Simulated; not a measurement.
# VF6Cs2Tl, r2SCAN: a self-consistent calculation at fixed positions

Program: an electronic-structure code (development build), plane waves with its own PAW datasets. The cell is a slab in vacuum. It was generated, and needn't be a real material.

## Input

Lengths are in Å, energies in eV and positions fractional. Keys for the starting density, mixing and convergence are left out.

```yaml
crystal:
  lattice:
    - [6.727418, 0.0, 0.0]
    - [3.353358, 5.82495, 0.0]
    - [0.0, 0.0, 12.49883]
  atoms:
    - { symbol: V, position: [0.124023, 0.11881, 0.163776] }
    - { symbol: F, position: [0.388442, 0.990143, 0.255781] }
    - { symbol: F, position: [0.258999, 0.276906, 0.072202] }
    - { symbol: F, position: [0.84489, 0.276512, 0.073781] }
    - { symbol: F, position: [0.989835, 0.990102, 0.258078] }
    - { symbol: F, position: [0.99552, 0.403381, 0.255535] }
    - { symbol: F, position: [0.261471, 0.851924, 0.069796] }
    - { symbol: Cs, position: [0.447949, 0.460744, 0.278732] }
    - { symbol: Cs, position: [0.785558, 0.801352, 0.051825] }
    - { symbol: Tl, position: [0.785578, 0.793432, 0.384315] }
kpoints:
  mp_grid: { grid: [3, 3, 1], shift: [0.5, 0.5, 0.0] }
magnetization:
  spin_polarized: true
scf:
  occupations: { method: gaussian, width: 0.2368 }
hamiltonian:
  pseudopotentials: { kind: paw }
  xc: r2scan
basis:
  ecutwfc: 500
```

## Result

- Free energy: -30615.9091 eV per cell, -3061.5909 eV per atom (its zero depends on the PAW datasets)
- Energy extrapolated to zero smearing: -30615.8909 eV per cell
- Valence electrons: 86
- k-points at the start of the run: 5
- Spin: collinear
- Total spin moment of the cell: about 2.0 μB

Electrons near each atom are the smooth valence density's integral over a sphere (radii in Å: V 1.40, F 0.96, Cs 1.40, Tl 1.40). The spheres may overlap, only waves up to 11 Å⁻¹ are summed, and the values aren't ionic charges. The spin moments are the program's own, from other spheres that don't overlap.

| Atom | Electrons | Spin moment, μB |
|---|---|---|
| V 1 | 12.63 | 1.47 |
| F 2 | 6.73 | 0.01 |
| F 3 | 6.69 | 0.01 |
| F 4 | 6.70 | 0.00 |
| F 5 | 6.73 | 0.01 |
| F 6 | 6.71 | 0.00 |
| F 7 | 6.71 | 0.01 |
| Cs 8 | 6.66 | 0.00 |
| Cs 9 | 6.66 | 0.00 |
| Tl 10 | 11.07 | 0.01 |

Long-wave Fourier components of the smooth valence density, as its integral over the cell times exp(-iG·r), in electrons:

| h k l | d, Å | Re | Im |
|---|---|---|---|
| 0 0 1 | 12.499 | 21.9 | -59.8 |
| 0 0 2 | 6.249 | -12.5 | -15.2 |
| 1 0 0 | 5.830 | 16.8 | -4.99 |
| 0 1 0 | 5.825 | 16.4 | -3.87 |
| 1 1 0 | 5.821 | -9.05 | -14.6 |
| 1 0 1 | 5.284 | -0.17 | -24.7 |
| 1 0 -1 | 5.284 | 13.4 | -0.03 |
| 0 1 1 | 5.280 | 0.12 | -24.2 |
| 0 1 -1 | 5.280 | 11.8 | -0.41 |
| 1 1 1 | 5.277 | -8.39 | -8.81 |
| 1 1 -1 | 5.277 | 16.9 | -17.5 |
| 1 0 2 | 4.263 | -20.7 | 0.40 |
| 1 0 -2 | 4.263 | 12.9 | 16.4 |
| 0 1 2 | 4.261 | -20.7 | 0.47 |

This state isn't known to be the ground state.
